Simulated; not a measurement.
# Br10Cs2Sn4Ge, r2SCAN: a self-consistent calculation at fixed positions

Program: an electronic-structure code (development build), plane waves with its own PAW datasets. The cell is a crystal's, with a point defect. It was generated, and needn't be a real material.

## Input

Lengths are in Å, energies in eV and positions fractional. Keys for the starting density, mixing and convergence are left out.

```yaml
crystal:
  lattice:
    - [0.098632, 8.789672, 0.036289]
    - [8.732935, 0.098632, -0.054856]
    - [4.465188, 4.411469, -7.913108]
  atoms:
    - { symbol: Br, position: [0.494496, 0.502443, 0.996883] }
    - { symbol: Br, position: [0.028024, 0.999096, 0.975667] }
    - { symbol: Cs, position: [0.73649, 0.743371, 0.519552] }
    - { symbol: Cs, position: [0.229709, 0.231144, 0.505049] }
    - { symbol: Sn, position: [0.83202, 0.339014, 0.995821] }
    - { symbol: Sn, position: [0.339929, 0.174197, 0.986463] }
    - { symbol: Sn, position: [0.163166, 0.67077, 0.997194] }
    - { symbol: Sn, position: [0.676924, 0.806383, 0.995646] }
    - { symbol: Br, position: [0.782742, 0.275207, 0.71791] }
    - { symbol: Br, position: [0.27972, 0.488944, 0.745025] }
    - { symbol: Br, position: [0.483913, 0.978978, 0.726315] }
    - { symbol: Br, position: [0.982204, 0.818304, 0.717722] }
    - { symbol: Br, position: [0.735404, 0.544585, 0.232733] }
    - { symbol: Br, position: [0.206203, 0.71387, 0.266677] }
    - { symbol: Br, position: [0.027722, 0.181931, 0.244933] }
    - { symbol: Br, position: [0.537726, 0.031207, 0.244105] }
    - { symbol: Ge, position: [0.480476, 0.73583, 0.35153] }
kpoints:
  mp_grid: { grid: [3, 3, 3], shift: [0.5, 0.0, 0.0] }
magnetization:
  spin_polarized: false
scf:
  occupations: { method: fermi_dirac, width: 0.0109 }
  lower_state_search: "off"
hamiltonian:
  pseudopotentials: { kind: paw }
  xc: r2scan
total_charge: 1
basis:
  ecutwfc: 500
```

## Result

- Free energy: -67776.7809 eV per cell, -3986.8695 eV per atom (its zero depends on the PAW datasets)
- Energy extrapolated to zero smearing: -67776.7790 eV per cell
- Valence electrons: 157
- k-points at the start of the run: 14
- Spin: not polarised

Electrons near each atom are the smooth valence density's integral over a sphere (radii in Å: Br 1.40, Cs 1.40, Sn 1.40, Ge 1.40). The spheres may overlap, only waves up to 11 Å⁻¹ are summed, and the values aren't ionic charges.

| Atom | Electrons |
|---|---|
| Br 1 | 6.04 |
| Br 2 | 6.04 |
| Cs 3 | 6.67 |
| Cs 4 | 6.67 |
| Sn 5 | 11.77 |
| Sn 6 | 11.82 |
| Sn 7 | 11.78 |
| Sn 8 | 11.94 |
| Br 9 | 6.00 |
| Br 10 | 6.02 |
| Br 11 | 6.01 |
| Br 12 | 6.03 |
| Br 13 | 6.06 |
| Br 14 | 6.01 |
| Br 15 | 6.03 |
| Br 16 | 6.17 |
| Ge 17 | 12.69 |

Long-wave Fourier components of the smooth valence density, as its integral over the cell times exp(-iG·r), in electrons:

| h k l | d, Å | Re | Im |
|---|---|---|---|
| 0 0 1 | 7.903 | 36.6 | -6.21 |
| 1 0 0 | 7.708 | -10.8 | -1.35 |
| 0 1 1 | 7.684 | 7.70 | -4.79 |
| 1 0 1 | 7.653 | 5.98 | 10.1 |
| 0 1 0 | 7.602 | -0.17 | 14.8 |
| 1 1 1 | 6.265 | -13.8 | 5.54 |
| 1 -1 0 | 6.125 | 1.55 | 9.87 |
| 1 1 2 | 4.917 | -4.23 | 3.05 |
| 1 1 0 | 4.902 | -7.35 | -13.2 |
| 1 -1 -1 | 4.876 | -16.4 | -11.2 |
| 1 -1 1 | 4.807 | 0.85 | -8.68 |
| 0 1 2 | 4.537 | -13.4 | -3.29 |
| 1 0 -1 | 4.536 | 6.74 | -7.52 |
| 1 0 2 | 4.502 | 9.79 | -10.6 |

This state isn't known to be the ground state.
